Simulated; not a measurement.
# Au4Se8Na4, a composed functional: a self-consistent calculation at fixed positions

Program: an electronic-structure code (development build), plane waves with its own PAW datasets. The cell is a known structure type with other elements put in, at an estimated volume, with no exact symmetry. It was generated, and needn't be a real material.

## Input

Lengths are in Å, energies in eV and positions fractional. Keys for the starting density, mixing and convergence are left out.

```yaml
crystal:
  lattice:
    - [7.25051607, 0.0174176, -0.00441633]
    - [0.02086234, 8.68550061, 0.0028366]
    - [-1.83602897, -0.00220309, 6.70577034]
  atoms:
    - { symbol: Au, position: [0.206405, 0.651037, 0.990191] }
    - { symbol: Au, position: [0.815696, 0.139976, 0.499397] }
    - { symbol: Au, position: [0.746262, 0.382745, 0.010982] }
    - { symbol: Au, position: [0.18314, 0.901508, 0.494886] }
    - { symbol: Se, position: [0.433424, 0.803853, 0.273686] }
    - { symbol: Se, position: [0.560128, 0.348907, 0.246369] }
    - { symbol: Se, position: [0.565022, 0.182364, 0.760879] }
    - { symbol: Se, position: [0.412895, 0.672341, 0.73323] }
    - { symbol: Na, position: [0.312058, 0.367128, 0.506343] }
    - { symbol: Na, position: [0.731884, 0.844506, 0.014361] }
    - { symbol: Na, position: [0.720035, 0.634923, 0.503468] }
    - { symbol: Na, position: [0.204481, 0.10643, 0.940682] }
    - { symbol: Se, position: [0.968501, 0.5644, 0.204291] }
    - { symbol: Se, position: [0.02637, 0.095333, 0.30619] }
    - { symbol: Se, position: [0.010489, 0.398897, 0.786856] }
    - { symbol: Se, position: [0.975897, 0.925305, 0.707635] }
kpoints:
  mp_grid: { grid: [3, 2, 3], shift: [0.5, 0.5, 0.5] }
magnetization:
  spin_polarized: false
scf:
  occupations: { method: fermi_dirac, width: 0.0726 }
  lower_state_search: "off"
hamiltonian:
  pseudopotentials: { kind: paw }
  xc: { exchange: { rpw86: 0.37, pbe: 0.63 }, correlation: pbe }
basis:
  ecutwfc: 420
```

## Result

- Free energy: -102531.1583 eV per cell, -6408.1974 eV per atom (its zero depends on the PAW datasets)
- Energy extrapolated to zero smearing: -102531.1511 eV per cell
- Valence electrons: 240
- k-points at the start of the run: 9
- Spin: not polarised

Electrons near each atom are the smooth valence density's integral over a sphere (radii in Å: Au 1.40, Se 1.40, Na 1.40). The spheres may overlap, only waves up to 11 Å⁻¹ are summed, and the values aren't ionic charges.

| Atom | Electrons |
|---|---|
| Au 1 | 17.72 |
| Au 2 | 17.86 |
| Au 3 | 17.90 |
| Au 4 | 17.96 |
| Se 5 | 14.88 |
| Se 6 | 14.95 |
| Se 7 | 14.90 |
| Se 8 | 14.87 |
| Na 9 | 8.27 |
| Na 10 | 8.19 |
| Na 11 | 8.27 |
| Na 12 | 8.31 |
| Se 13 | 14.99 |
| Se 14 | 15.36 |
| Se 15 | 14.81 |
| Se 16 | 15.17 |

Long-wave Fourier components of the smooth valence density, as the integral over the cell of the density times exp(-iG·r), in electrons:

| h k l | d, Å | Re | Im |
|---|---|---|---|
| 0 1 0 | 8.685 | -2.44 | -2.21 |
| 1 0 0 | 6.992 | 19.7 | 0.77 |
| 0 0 1 | 6.705 | -4.44 | 2.69 |
| 1 0 -1 | 5.643 | -8.67 | 1.18 |
| 1 1 0 | 5.459 | 53.2 | -11.4 |
| 1 -1 0 | 5.434 | -23.3 | -5.09 |
| 0 1 1 | 5.309 | -33.8 | 10.2 |
| 0 1 -1 | 5.306 | -40.1 | -3.12 |
| 1 1 -1 | 4.739 | -4.85 | 3.86 |
| 1 -1 -1 | 4.724 | -15.3 | -6.40 |
| 0 2 0 | 4.343 | -8.97 | 1.07 |
| 1 0 1 | 4.304 | 3.19 | 5.84 |
| 1 1 1 | 3.861 | -37.8 | 4.71 |
| 1 -1 1 | 3.851 | -39.1 | -7.98 |

This state isn't known to be the ground state.
